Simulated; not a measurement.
# Ge2Zn2Tb, a composed functional: a self-consistent calculation at fixed positions

Program: an electronic-structure code (development build), plane waves with its own PAW datasets. The cell is a known structure type with other elements put in, at an estimated volume. It was generated, and needn't be a real material.

## Input

Lengths are in Å, energies in eV and positions fractional. Keys for the starting density, mixing and convergence are left out.

```yaml
crystal:
  lattice:
    - [2.12753, 3.684987, 0.0]
    - [-2.12753, 3.684987, 0.0]
    - [0.0, 0.0, 6.80969]
  atoms:
    - { symbol: Ge, position: [0.3333, 0.3334, 0.26545] }
    - { symbol: Ge, position: [0.6667, 0.6666, 0.73455] }
    - { symbol: Zn, position: [0.3333, 0.3334, 0.6423] }
    - { symbol: Zn, position: [0.6667, 0.6666, 0.3577] }
    - { symbol: Tb, position: [0.0, 0.0, 0.0] }
kpoints:
  mp_grid: { grid: [3, 3, 2], shift: [0, 0, 0] }
magnetization:
  spin_polarized: false
scf:
  occupations: { method: fermi_dirac }
hamiltonian:
  pseudopotentials: { kind: paw }
  xc: { preset: r2scan0, exx: 0.158 }
basis:
  ecutwfc: 500
```

## Result

The hybrid ran on the mesh above. Its free energy and density were then corrected to a 5×5×3 mesh, by adding the change that an r2SCAN run showed between the two meshes.

- Free energy: -25204.6629 eV per cell, -5040.9326 eV per atom (its zero depends on the PAW datasets)
- Valence electrons: 71
- k-points at the start of the run: 8
- Spin: not polarised

Electrons near each atom are the smooth valence density's integral over a sphere (radii in Å: Ge 1.40, Zn 1.40, Tb 1.40). The spheres may overlap, only waves up to 11 Å⁻¹ are summed, and the values aren't ionic charges.

| Atom | Electrons |
|---|---|
| Ge 1 | 13.13 |
| Ge 2 | 13.13 |
| Zn 3 | 11.36 |
| Zn 4 | 11.36 |
| Tb 5 | 16.58 |

Long-wave Fourier components of the smooth valence density, as its integral over the cell times exp(-iG·r), in electrons:

| h k l | d, Å | Re | Im |
|---|---|---|---|
| 0 0 1 | 6.810 | 0.46 | 0.00 |
| 0 1 0 | 3.685 | -7.02 | 0.00 |
| 1 0 0 | 3.685 | -6.97 | 0.00 |
| 1 1 0 | 3.685 | -6.97 | 0.00 |
| 0 0 2 | 3.405 | -11.7 | 0.00 |
| 0 1 1 | 3.241 | 12.9 | 0.00 |
| 0 1 -1 | 3.241 | 24.1 | 0.00 |
| 1 0 1 | 3.241 | 12.9 | 0.00 |
| 1 0 -1 | 3.241 | 24.1 | 0.00 |
| 1 1 1 | 3.241 | 24.1 | 0.00 |
| 1 1 -1 | 3.241 | 12.9 | 0.00 |
| 0 1 2 | 2.501 | 10.0 | 0.00 |
| 0 1 -2 | 2.501 | 29.9 | 0.00 |
| 1 0 2 | 2.501 | 9.99 | 0.00 |

This state isn't known to be the ground state.
